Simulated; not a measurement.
# NS2Cl6Sb, PBE: a self-consistent calculation at fixed positions

Program: an electronic-structure code (development build), plane waves with its own PAW datasets. The cell is disordered. It was generated, and needn't be a real material.

## Input

Lengths are in Å, energies in eV and positions fractional. Keys for the starting density, mixing and convergence are left out.

```yaml
crystal:
  lattice:
    - [5.880847, 0.458134, -0.68545]
    - [0.792772, 6.69925, 0.329465]
    - [-0.083666, -0.697728, 7.030256]
  atoms:
    - { symbol: "N", position: [0.989655, 0.376364, 0.118287] }
    - { symbol: S, position: [0.410967, 0.935116, 0.418918] }
    - { symbol: S, position: [0.632272, 0.584123, 0.680909] }
    - { symbol: Cl, position: [0.411108, 0.921037, 0.96158] }
    - { symbol: Cl, position: [0.94523, 0.885586, 0.529092] }
    - { symbol: Sb, position: [0.151099, 0.39407, 0.550436] }
    - { symbol: Cl, position: [0.373773, 0.48392, 0.996792] }
    - { symbol: Cl, position: [0.977175, 0.81006, 0.093028] }
    - { symbol: Cl, position: [0.748229, 0.160952, 0.841574] }
    - { symbol: Cl, position: [0.674737, 0.255479, 0.324088] }
kpoints:
  mp_grid: { grid: [3, 3, 3], shift: [0.0, 0.5, 0.5] }
magnetization:
  spin_polarized: false
scf:
  occupations: { method: fermi_dirac }
  lower_state_search: "off"
hamiltonian:
  pseudopotentials: { kind: paw }
  xc: pbe
basis:
  ecutwfc: 420
```

## Result

- Free energy: -15136.9039 eV per cell, -1513.6904 eV per atom (its zero depends on the PAW datasets)
- Energy extrapolated to zero smearing: -15136.6387 eV per cell
- Valence electrons: 74
- k-points at the start of the run: 14
- Spin: not polarised

Electrons near each atom are the smooth valence density's integral over a sphere (radii in Å: N 1.02, S 1.32, Cl 1.28, Sb 1.40). The spheres may overlap, only waves up to 11 Å⁻¹ are summed, and the values aren't ionic charges.

| Atom | Electrons |
|---|---|
| N 1 | 4.01 |
| S 2 | 4.67 |
| S 3 | 4.71 |
| Cl 4 | 5.90 |
| Cl 5 | 5.94 |
| Sb 6 | 12.47 |
| Cl 7 | 5.91 |
| Cl 8 | 5.88 |
| Cl 9 | 5.89 |
| Cl 10 | 5.95 |

Long-wave Fourier components of the smooth valence density, as its integral over the cell times exp(-iG·r), in electrons:

| h k l | d, Å | Re | Im |
|---|---|---|---|
| 0 0 1 | 6.999 | -3.70 | 2.04 |
| 0 1 0 | 6.632 | -3.94 | -5.89 |
| 1 0 0 | 5.786 | 3.95 | -2.21 |
| 0 1 -1 | 4.879 | 3.54 | 7.64 |
| 1 1 0 | 4.816 | -1.51 | 6.96 |
| 1 0 -1 | 4.767 | -6.40 | 5.38 |
| 0 1 1 | 4.752 | 2.77 | 2.02 |
| 1 1 -1 | 4.222 | 7.63 | 0.05 |
| 1 0 1 | 4.205 | -6.15 | 0.36 |
| 1 -1 0 | 4.013 | -5.00 | 8.34 |
| 1 1 1 | 3.755 | 9.37 | -1.84 |
| 1 -1 -1 | 3.595 | 1.98 | -8.85 |
| 0 0 2 | 3.499 | 16.8 | -5.08 |
| 1 -1 1 | 3.378 | -9.92 | 1.11 |

This state isn't known to be the ground state.
